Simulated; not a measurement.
# Pd4Cl8, PBE: a self-consistent calculation at fixed positions

Program: an electronic-structure code (development build), plane waves with its own PAW datasets. The cell is strained, with displaced atoms. It was generated, and needn't be a real material.

## Input

Lengths are in Å, energies in eV and positions fractional. Keys for the starting density, mixing and convergence are left out.

```yaml
crystal:
  lattice:
    - [3.755017, -0.019204, -0.004297]
    - [-0.03367, 6.632888, 0.041237]
    - [-0.012407, 0.067906, 10.992304]
  atoms:
    - { symbol: Pd, position: [0.971893, 0.254399, 0.007224] }
    - { symbol: Pd, position: [0.017658, 0.746379, 9.1e-05] }
    - { symbol: Pd, position: [0.455612, 0.996821, 0.504909] }
    - { symbol: Pd, position: [0.511546, 0.506525, 0.499457] }
    - { symbol: Cl, position: [0.186088, 0.00494, 0.135867] }
    - { symbol: Cl, position: [0.177613, 0.518034, 0.133397] }
    - { symbol: Cl, position: [0.327751, 0.233544, 0.630527] }
    - { symbol: Cl, position: [0.326454, 0.762063, 0.630693] }
    - { symbol: Cl, position: [0.668157, 0.241065, 0.364116] }
    - { symbol: Cl, position: [0.64815, 0.752218, 0.366415] }
    - { symbol: Cl, position: [0.817507, 0.003945, 0.879141] }
    - { symbol: Cl, position: [0.835987, 0.498517, 0.876296] }
kpoints:
  mp_grid: { grid: [5, 3, 2], shift: [0.5, 0.0, 0.0] }
magnetization:
  spin_polarized: false
scf:
  occupations: { method: fermi_dirac }
  lower_state_search: "off"
hamiltonian:
  pseudopotentials: { kind: paw }
  xc: pbe
basis:
  ecutwfc: 420
```

## Result

- Free energy: -36531.9015 eV per cell, -3044.3251 eV per atom (its zero depends on the PAW datasets)
- Energy extrapolated to zero smearing: -36531.8925 eV per cell
- Valence electrons: 128
- k-points at the start of the run: 16
- Spin: not polarised

Electrons near each atom are the smooth valence density's integral over a sphere (radii in Å: Pd 1.40, Cl 1.28). The spheres may overlap, only waves up to 11 Å⁻¹ are summed, and the values aren't ionic charges.

| Atom | Electrons |
|---|---|
| Pd 1 | 17.49 |
| Pd 2 | 17.56 |
| Pd 3 | 17.67 |
| Pd 4 | 17.33 |
| Cl 5 | 6.24 |
| Cl 6 | 6.32 |
| Cl 7 | 6.32 |
| Cl 8 | 6.37 |
| Cl 9 | 6.21 |
| Cl 10 | 6.29 |
| Cl 11 | 6.31 |
| Cl 12 | 6.35 |

Long-wave Fourier components of the smooth valence density, as its integral over the cell times exp(-iG·r), in electrons:

| h k l | d, Å | Re | Im |
|---|---|---|---|
| 0 0 1 | 10.992 | 0.49 | -1.28 |
| 0 1 0 | 6.632 | 0.75 | 1.29 |
| 0 1 1 | 5.710 | -2.01 | 0.04 |
| 0 1 -1 | 5.648 | -1.45 | -1.68 |
| 0 0 2 | 5.496 | 58.9 | -2.25 |
| 0 1 2 | 4.258 | -1.52 | -0.48 |
| 0 1 -2 | 4.206 | -0.13 | 2.53 |
| 1 0 0 | 3.755 | -0.88 | -2.48 |
| 0 0 3 | 3.664 | 0.91 | 1.34 |
| 1 0 -1 | 3.556 | 61.6 | 4.41 |
| 1 0 1 | 3.551 | 61.6 | 3.85 |
| 0 2 0 | 3.316 | 0.02 | -2.25 |
| 1 -1 0 | 3.282 | -5.43 | -3.67 |
| 1 1 0 | 3.253 | 3.00 | -5.47 |

This state isn't known to be the ground state.
